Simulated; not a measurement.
# H6Eu2V2, PBE: a self-consistent calculation at fixed positions

Program: an electronic-structure code (development build), plane waves with its own PAW datasets. The cell is a known structure type with other elements put in, at an estimated volume. It was generated, and needn't be a real material.

## Input

Lengths are in Å, energies in eV and positions fractional. Keys for the starting density, mixing and convergence are left out.

```yaml
crystal:
  lattice:
    - [4.96325658, 0.0, 0.0]
    - [0.0, 5.78025701, 0.0]
    - [-2.35689714, 0.0, 7.26673153]
  atoms:
    - { symbol: H, position: [0.907, 0.25, 0.6392] }
    - { symbol: H, position: [0.093, 0.75, 0.3608] }
    - { symbol: Eu, position: [0.1822, 0.75, 0.769], spin: 7.0 }
    - { symbol: Eu, position: [0.8178, 0.25, 0.231], spin: 7.0 }
    - { symbol: H, position: [0.6969, 0.4513, 0.8276] }
    - { symbol: H, position: [0.3031, 0.9513, 0.1724] }
    - { symbol: H, position: [0.3031, 0.5487, 0.1724] }
    - { symbol: H, position: [0.6969, 0.0487, 0.8276] }
    - { symbol: V, position: [0.761, 0.25, 0.7614], spin: 2.0 }
    - { symbol: V, position: [0.239, 0.75, 0.2386], spin: 2.0 }
kpoints:
  mp_grid: { grid: [4, 3, 3], shift: [0.5, 0.5, 0.0] }
magnetization:
  spin_polarized: true
scf:
  occupations: { method: fermi_dirac }
hamiltonian:
  pseudopotentials: { kind: paw }
  xc: pbe
basis:
  ecutwfc: 420
```

## Result

- Free energy: -23441.9789 eV per cell, -2344.1979 eV per atom (its zero depends on the PAW datasets)
- Energy extrapolated to zero smearing: -23441.8412 eV per cell
- Valence electrons: 66
- k-points at the start of the run: 12
- Spin: collinear
- Total spin moment of the cell: about 21.2 μB

Electrons near each atom are the smooth valence density's integral over a sphere (radii in Å: H 0.66, Eu 1.40, V 1.40). The spheres may overlap, only waves up to 11 Å⁻¹ are summed, and the values aren't ionic charges. The spin moments are the program's own, from other spheres that don't overlap.

| Atom | Electrons | Spin moment, μB |
|---|---|---|
| H 1 | 0.86 | 0.01 |
| H 2 | 0.86 | 0.01 |
| Eu 3 | 14.68 | 6.98 |
| Eu 4 | 14.68 | 6.98 |
| H 5 | 0.86 | 0.01 |
| H 6 | 0.86 | 0.01 |
| H 7 | 0.86 | 0.01 |
| H 8 | 0.86 | 0.01 |
| V 9 | 13.06 | 0.98 |
| V 10 | 13.06 | 0.98 |

Long-wave Fourier components of the smooth valence density, as its integral over the cell times exp(-iG·r), in electrons:

| h k l | d, Å | Re | Im |
|---|---|---|---|
| 0 0 1 | 7.267 | 5.88 | 0.00 |
| 1 0 0 | 4.721 | 12.6 | 0.00 |
| 1 0 -1 | 4.672 | 1.45 | 0.00 |
| 0 1 1 | 4.524 | -1.98 | 0.00 |
| 0 1 -1 | 4.524 | 1.98 | 0.00 |
| 1 1 0 | 3.656 | 41.2 | 0.00 |
| 1 -1 0 | 3.656 | -41.2 | 0.00 |
| 1 1 -1 | 3.633 | 10.7 | 0.00 |
| 1 -1 -1 | 3.633 | -10.7 | 0.00 |
| 0 0 2 | 3.633 | -42.6 | 0.00 |
| 1 0 1 | 3.497 | -2.34 | 0.00 |
| 1 0 -2 | 3.437 | -9.88 | 0.00 |
| 0 1 2 | 3.076 | -3.02 | 0.00 |
| 0 1 -2 | 3.076 | 3.02 | 0.00 |

This state isn't known to be the ground state.
